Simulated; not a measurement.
# Ag4Sn4Dy3, PBE +U: a self-consistent calculation at fixed positions

Program: an electronic-structure code (development build), plane waves with its own PAW datasets. The cell is a crystal's, with a point defect. It was generated, and needn't be a real material.

## Input

Lengths are in Å, energies in eV and positions fractional. Keys for the starting density, mixing and convergence are left out.

```yaml
crystal:
  lattice:
    - [7.032254, 4.066867, 0.005212]
    - [-2.344801, 4.068107, -0.00032]
    - [0.004338, 0.001925, 7.350107]
  atoms:
    - { symbol: Ag, position: [0.348372, 0.047582, 0.300959] }
    - { symbol: Ag, position: [0.812161, 0.523769, 0.312495] }
    - { symbol: Ag, position: [0.163437, 0.492487, 0.784156] }
    - { symbol: Ag, position: [0.693174, 0.010823, 0.804873] }
    - { symbol: Sn, position: [0.353192, 0.994197, 0.722283] }
    - { symbol: Sn, position: [0.841931, 0.519597, 0.720438] }
    - { symbol: Sn, position: [0.197794, 0.499423, 0.2188] }
    - { symbol: Sn, position: [0.68673, 0.024284, 0.189331] }
    - { symbol: Dy, position: [0.540254, 0.496213, 0.977701], spin: 5.0 }
    - { symbol: Dy, position: [0.029675, 0.964812, 0.491829], spin: 5.0 }
    - { symbol: Dy, position: [0.495453, 0.487379, 0.524518], spin: -5.0 }
kpoints:
  mp_grid: { grid: [3, 4, 3], shift: [0.5, 0.5, 0.0] }
magnetization:
  spin_polarized: true
scf:
  occupations: { method: fermi_dirac }
hamiltonian:
  pseudopotentials: { kind: paw }
  xc: pbe
  hubbard: { projectors: atomic, sites: [{ species: Dy, l: f, u_eff: 5.65 }] }
basis:
  ecutwfc: 420
```

## Result

- Free energy: -86276.1221 eV per cell, -7843.2838 eV per atom (its zero depends on the PAW datasets)
- Energy extrapolated to zero smearing: -86276.0234 eV per cell
- Valence electrons: 192
- k-points at the start of the run: 18
- Spin: collinear
- Total spin moment of the cell: about 5.1 μB

Electrons near each atom are the smooth valence density's integral over a sphere (radii in Å: Ag 1.40, Sn 1.40, Dy 1.40). The spheres may overlap, only waves up to 11 Å⁻¹ are summed, and the values aren't ionic charges. The spin moments are the program's own, from other spheres that don't overlap.

| Atom | Electrons | Spin moment, μB |
|---|---|---|
| Ag 1 | 18.24 | 0.00 |
| Ag 2 | 18.15 | 0.00 |
| Ag 3 | 18.09 | 0.00 |
| Ag 4 | 18.24 | 0.00 |
| Sn 5 | 12.39 | -0.01 |
| Sn 6 | 12.43 | -0.01 |
| Sn 7 | 12.29 | -0.01 |
| Sn 8 | 12.37 | 0.00 |
| Dy 9 | 17.75 | 5.06 |
| Dy 10 | 17.64 | 5.07 |
| Dy 11 | 17.74 | -5.07 |

Long-wave Fourier components of the smooth valence density, as its integral over the cell times exp(-iG·r), in electrons:

| h k l | d, Å | Re | Im |
|---|---|---|---|
| 1 0 0 | 8.123 | -20.2 | 4.29 |
| 0 0 1 | 7.350 | -17.9 | 5.91 |
| 1 0 1 | 5.454 | -17.7 | 10.4 |
| 1 0 -1 | 5.447 | -15.0 | 9.65 |
| 0 1 0 | 4.696 | -16.9 | -2.25 |
| 1 1 0 | 4.068 | -6.17 | 6.98 |
| 1 -1 0 | 4.063 | 1.91 | -11.5 |
| 2 0 0 | 4.062 | -14.1 | -4.61 |
| 0 1 -1 | 3.957 | -6.40 | 1.54 |
| 0 1 1 | 3.957 | -12.6 | -8.06 |
| 0 0 2 | 3.675 | -37.9 | 17.9 |
| 1 1 1 | 3.560 | -21.7 | 20.0 |
| 1 1 -1 | 3.558 | 1.45 | 13.9 |
| 2 0 1 | 3.557 | -2.72 | -15.4 |

This state isn't known to be the ground state. An open f shell has many self-consistent states, and a run often ends in a higher one.
